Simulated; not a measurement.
# Lu3SeGa2Mn3, PBE: a self-consistent calculation at fixed positions

Program: an electronic-structure code (development build), plane waves with its own PAW datasets. The cell is a known structure type with other elements put in, then strained and with its atoms displaced. It was generated, and needn't be a real material.

## Input

Lengths are in Å, energies in eV and positions fractional. Keys for the starting density, mixing and convergence are left out.

```yaml
crystal:
  lattice:
    - [3.582329, 6.143149, 0.006378]
    - [-3.57262, 6.137543, 0.022696]
    - [-0.009958, 0.010244, 4.159898]
  atoms:
    - { symbol: Lu, position: [0.567154, 0.417149, 0.510748] }
    - { symbol: Lu, position: [0.428972, 0.022014, 0.481775] }
    - { symbol: Lu, position: [0.972334, 0.570401, 0.565283] }
    - { symbol: Se, position: [0.008853, 0.990692, 0.511651] }
    - { symbol: Ga, position: [0.321914, 0.397657, 0.002506] }
    - { symbol: Ga, position: [0.632922, 0.677165, 0.012737] }
    - { symbol: Mn, position: [0.272796, 0.720564, 0.967024] }
    - { symbol: Mn, position: [0.728442, 0.008838, 0.037124] }
    - { symbol: Mn, position: [0.986625, 0.254132, 0.025565] }
kpoints:
  mp_grid: { grid: [3, 3, 4], shift: [0.0, 0.5, 0.5] }
magnetization:
  spin_polarized: false
scf:
  occupations: { method: fermi_dirac }
  lower_state_search: "off"
hamiltonian:
  pseudopotentials: { kind: paw }
  xc: pbe
basis:
  ecutwfc: 420
```

## Result

- Free energy: -68927.7304 eV per cell, -7658.6367 eV per atom (its zero depends on the PAW datasets)
- Energy extrapolated to zero smearing: -68927.4436 eV per cell
- Valence electrons: 162
- k-points at the start of the run: 18
- Spin: not polarised

Electrons near each atom are the smooth valence density's integral over a sphere (radii in Å: Lu 1.40, Se 1.40, Ga 1.40, Mn 1.40). The spheres may overlap, only waves up to 11 Å⁻¹ are summed, and the values aren't ionic charges.

| Atom | Electrons |
|---|---|
| Lu 1 | 22.90 |
| Lu 2 | 22.84 |
| Lu 3 | 22.83 |
| Se 4 | 14.97 |
| Ga 5 | 12.48 |
| Ga 6 | 12.26 |
| Mn 7 | 14.55 |
| Mn 8 | 14.18 |
| Mn 9 | 14.16 |

Long-wave Fourier components of the smooth valence density, as its integral over the cell times exp(-iG·r), in electrons:

| h k l | d, Å | Re | Im |
|---|---|---|---|
| 1 0 0 | 6.186 | -7.60 | 1.90 |
| 0 1 0 | 6.178 | -7.13 | -1.29 |
| 1 1 0 | 6.140 | 0.42 | 2.57 |
| 0 0 1 | 4.160 | -13.9 | 4.72 |
| 1 -1 0 | 3.577 | -4.07 | -4.08 |
| 2 1 0 | 3.555 | -2.78 | -4.42 |
| 1 2 0 | 3.551 | -4.84 | -9.17 |
| 0 1 1 | 3.461 | -8.75 | -5.79 |
| 1 0 -1 | 3.455 | -0.76 | -10.3 |
| 1 1 1 | 3.452 | 6.43 | -0.18 |
| 1 0 1 | 3.449 | 4.95 | 5.12 |
| 0 1 -1 | 3.440 | 4.27 | 17.3 |
| 1 1 -1 | 3.436 | 11.6 | 0.27 |
| 2 0 0 | 3.093 | 33.4 | 5.28 |

This state isn't known to be the ground state.
